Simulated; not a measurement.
# Sc4Cu4, PBE: a self-consistent calculation at fixed positions

Program: an electronic-structure code (development build), plane waves with its own PAW datasets. The cell is strained, with displaced atoms. It was generated, and needn't be a real material.

## Input

Lengths are in Å, energies in eV and positions fractional. Keys for the starting density, mixing and convergence are left out.

```yaml
crystal:
  lattice:
    - [3.469495, 3.31205, -3.361527]
    - [-3.187288, 3.074152, 3.405836]
    - [3.51267, 0.163258, 3.56796]
  atoms:
    - { symbol: Sc, position: [0.252739, 0.248732, 0.490576] }
    - { symbol: Sc, position: [0.739272, 0.74807, 0.493042] }
    - { symbol: Sc, position: [0.497748, 0.005353, 0.984702] }
    - { symbol: Sc, position: [0.99255, 0.506705, 0.997831] }
    - { symbol: Cu, position: [0.991299, 0.999786, 0.994428] }
    - { symbol: Cu, position: [0.486543, 0.490849, 0.013919] }
    - { symbol: Cu, position: [0.757562, 0.228107, 0.505462] }
    - { symbol: Cu, position: [0.265788, 0.756459, 0.49243] }
kpoints:
  mp_grid: { grid: [4, 4, 4], shift: [0.5, 0.5, 0.5] }
magnetization:
  spin_polarized: false
scf:
  occupations: { method: fermi_dirac }
  lower_state_search: "off"
hamiltonian:
  pseudopotentials: { kind: paw }
  xc: pbe
basis:
  ecutwfc: 420
```

## Result

- Free energy: -35045.6819 eV per cell, -4380.7102 eV per atom (its zero depends on the PAW datasets)
- Energy extrapolated to zero smearing: -35045.5813 eV per cell
- Valence electrons: 120
- k-points at the start of the run: 32
- Spin: not polarised

Electrons near each atom are the smooth valence density's integral over a sphere (radii in Å: Sc 1.40, Cu 1.40). The spheres may overlap, only waves up to 11 Å⁻¹ are summed, and the values aren't ionic charges.

| Atom | Electrons |
|---|---|
| Sc 1 | 9.44 |
| Sc 2 | 9.45 |
| Sc 3 | 9.44 |
| Sc 4 | 9.41 |
| Cu 5 | 18.44 |
| Cu 6 | 18.46 |
| Cu 7 | 18.46 |
| Cu 8 | 18.44 |

Long-wave Fourier components of the smooth valence density, as its integral over the cell times exp(-iG·r), in electrons:

| h k l | d, Å | Re | Im |
|---|---|---|---|
| 1 0 0 | 5.420 | -1.64 | -0.18 |
| 0 1 0 | 5.164 | 3.08 | -0.75 |
| 0 0 1 | 4.997 | -0.07 | -1.07 |
| 1 -1 0 | 4.741 | 0.32 | 4.59 |
| 1 0 1 | 3.765 | 0.00 | 1.18 |
| 0 1 1 | 3.716 | -1.63 | 1.64 |
| 1 0 -1 | 3.588 | 3.06 | -1.73 |
| 0 1 -1 | 3.477 | -3.78 | -3.47 |
| 1 -1 -1 | 3.472 | 33.5 | -1.60 |
| 1 -1 1 | 3.407 | 33.4 | -5.77 |
| 1 1 0 | 3.184 | 33.2 | 1.87 |
| 2 -1 0 | 2.892 | -2.00 | -0.33 |
| 1 1 1 | 2.774 | -0.03 | 3.02 |
| 1 -2 0 | 2.774 | -3.79 | 2.17 |

This state isn't known to be the ground state.
